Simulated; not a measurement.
# Er3Ge2CoAl3, a composed functional: a self-consistent calculation at fixed positions

Program: an electronic-structure code (development build), plane waves with its own PAW datasets. The cell is a known structure type with other elements put in, then strained and with its atoms displaced. It was generated, and needn't be a real material.

## Input

Lengths are in Å, energies in eV and positions fractional. Keys for the starting density, mixing and convergence are left out.

```yaml
crystal:
  lattice:
    - [6.867174, -0.020587, 0.01321]
    - [-3.451416, 6.007253, -0.069108]
    - [0.008016, -0.043793, 4.129478]
  atoms:
    - { symbol: Er, position: [0.997918, 0.420653, 0.450816] }
    - { symbol: Er, position: [0.396493, 0.012709, 0.450824] }
    - { symbol: Er, position: [0.619466, 0.569142, 0.553359] }
    - { symbol: Ge, position: [0.715384, 0.421441, 0.010134] }
    - { symbol: Ge, position: [0.385373, 0.705683, 0.95037] }
    - { symbol: Co, position: [0.976306, 0.973115, 0.47198] }
    - { symbol: Al, position: [0.782523, 0.013255, 0.9805] }
    - { symbol: Al, position: [0.270102, 0.218639, 0.98038] }
    - { symbol: Al, position: [0.99401, 0.776154, 0.94667] }
kpoints:
  mp_grid: { grid: [3, 3, 4], shift: [0.5, 0.5, 0.0] }
magnetization:
  spin_polarized: false
scf:
  occupations: { method: fermi_dirac }
  lower_state_search: "off"
hamiltonian:
  pseudopotentials: { kind: paw }
  xc:
    exchange: { pbe: { weight: 1.0, kappa: 0.871, mu: 0.1944 } }
    correlation: { pbe: { weight: 1.0, beta: 0.0891 } }
basis:
  ecutwfc: 420
```

## Result

- Free energy: -51403.2095 eV per cell, -5711.4677 eV per atom (its zero depends on the PAW datasets)
- Energy extrapolated to zero smearing: -51402.3998 eV per cell
- Valence electrons: 120
- k-points at the start of the run: 19
- Spin: not polarised

Electrons near each atom are the smooth valence density's integral over a sphere (radii in Å: Er 1.40, Ge 1.40, Co 1.39, Al 1.40). The spheres may overlap, only waves up to 11 Å⁻¹ are summed, and the values aren't ionic charges.

| Atom | Electrons |
|---|---|
| Er 1 | 20.08 |
| Er 2 | 20.08 |
| Er 3 | 20.39 |
| Ge 4 | 13.51 |
| Ge 5 | 13.01 |
| Co 6 | 16.75 |
| Al 7 | 2.19 |
| Al 8 | 2.10 |
| Al 9 | 2.48 |

Long-wave Fourier components of the smooth valence density, as its integral over the cell times exp(-iG·r), in electrons:

| h k l | d, Å | Re | Im |
|---|---|---|---|
| 0 1 0 | 5.996 | -11.6 | 6.01 |
| 1 -1 0 | 5.974 | -3.65 | -11.7 |
| 1 0 0 | 5.944 | -4.70 | 8.16 |
| 0 0 1 | 4.129 | -37.6 | -3.83 |
| 1 -2 0 | 3.463 | 12.8 | -18.5 |
| 1 1 0 | 3.446 | 6.88 | -38.8 |
| 0 1 -1 | 3.434 | -4.09 | 12.2 |
| 2 -1 0 | 3.433 | 13.8 | 32.1 |
| 1 -1 1 | 3.419 | -11.7 | 16.0 |
| 1 0 -1 | 3.402 | -10.8 | 9.50 |
| 1 0 1 | 3.380 | -17.4 | -8.63 |
| 1 -1 -1 | 3.375 | -6.31 | -2.78 |
| 0 1 1 | 3.368 | -20.1 | -3.35 |
| 0 2 0 | 2.998 | 40.2 | 5.89 |

This state isn't known to be the ground state.
